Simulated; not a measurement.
# NdV2, r2SCAN: a self-consistent calculation at fixed positions

Program: an electronic-structure code (development build), plane waves with its own PAW datasets. The cell is a known structure type with other elements put in, then strained and with its atoms displaced. It was generated, and needn't be a real material.

## Input

Lengths are in Å, energies in eV and positions fractional. Keys for the starting density, mixing and convergence are left out.

```yaml
crystal:
  lattice:
    - [2.588509, 4.475814, -0.012998]
    - [-2.598069, 4.481334, -0.018485]
    - [0.005233, -0.017335, 4.892439]
  atoms:
    - { symbol: Nd, position: [0.994722, 0.925666, 0.995731] }
    - { symbol: V, position: [0.344165, 0.341288, 0.494256] }
    - { symbol: V, position: [0.684431, 0.634747, 0.532792] }
kpoints:
  mp_grid: { grid: [4, 4, 4], shift: [0.0, 0.0, 0.0] }
magnetization:
  spin_polarized: false
scf:
  occupations: { method: fermi_dirac }
  lower_state_search: standard
hamiltonian:
  pseudopotentials: { kind: paw }
  xc: r2scan
basis:
  ecutwfc: 500
```

## Result

- Free energy: -13170.0384 eV per cell, -4390.0128 eV per atom (its zero depends on the PAW datasets)
- Energy extrapolated to zero smearing: -13169.7216 eV per cell
- Valence electrons: 40
- k-points at the start of the run: 36
- Spin: not polarised

Electrons near each atom are the smooth valence density's integral over a sphere (radii in Å: Nd 1.40, V 1.40). The spheres may overlap, only waves up to 11 Å⁻¹ are summed, and the values aren't ionic charges.

| Atom | Electrons |
|---|---|
| Nd 1 | 11.31 |
| V 2 | 11.57 |
| V 3 | 11.57 |

Long-wave Fourier components of the smooth valence density, as its integral over the cell times exp(-iG·r), in electrons:

| h k l | d, Å | Re | Im |
|---|---|---|---|
| 0 0 1 | 4.892 | -11.2 | 2.10 |
| 0 1 0 | 4.492 | -4.09 | 3.35 |
| 1 0 0 | 4.484 | -0.46 | 1.21 |
| 1 1 0 | 4.479 | -0.13 | 4.70 |
| 0 1 -1 | 3.318 | 18.6 | 5.02 |
| 1 1 -1 | 3.315 | 11.6 | 3.64 |
| 1 0 -1 | 3.308 | 17.4 | -0.01 |
| 1 0 1 | 3.303 | 13.6 | -0.71 |
| 0 1 1 | 3.300 | 15.2 | 3.30 |
| 1 1 1 | 3.292 | 15.1 | 2.68 |
| 1 -1 0 | 2.593 | 19.1 | -4.64 |
| 1 2 0 | 2.590 | 17.1 | 5.31 |
| 2 1 0 | 2.585 | 18.9 | 1.26 |
| 0 0 2 | 2.446 | 18.5 | -2.08 |

This state isn't known to be the ground state.
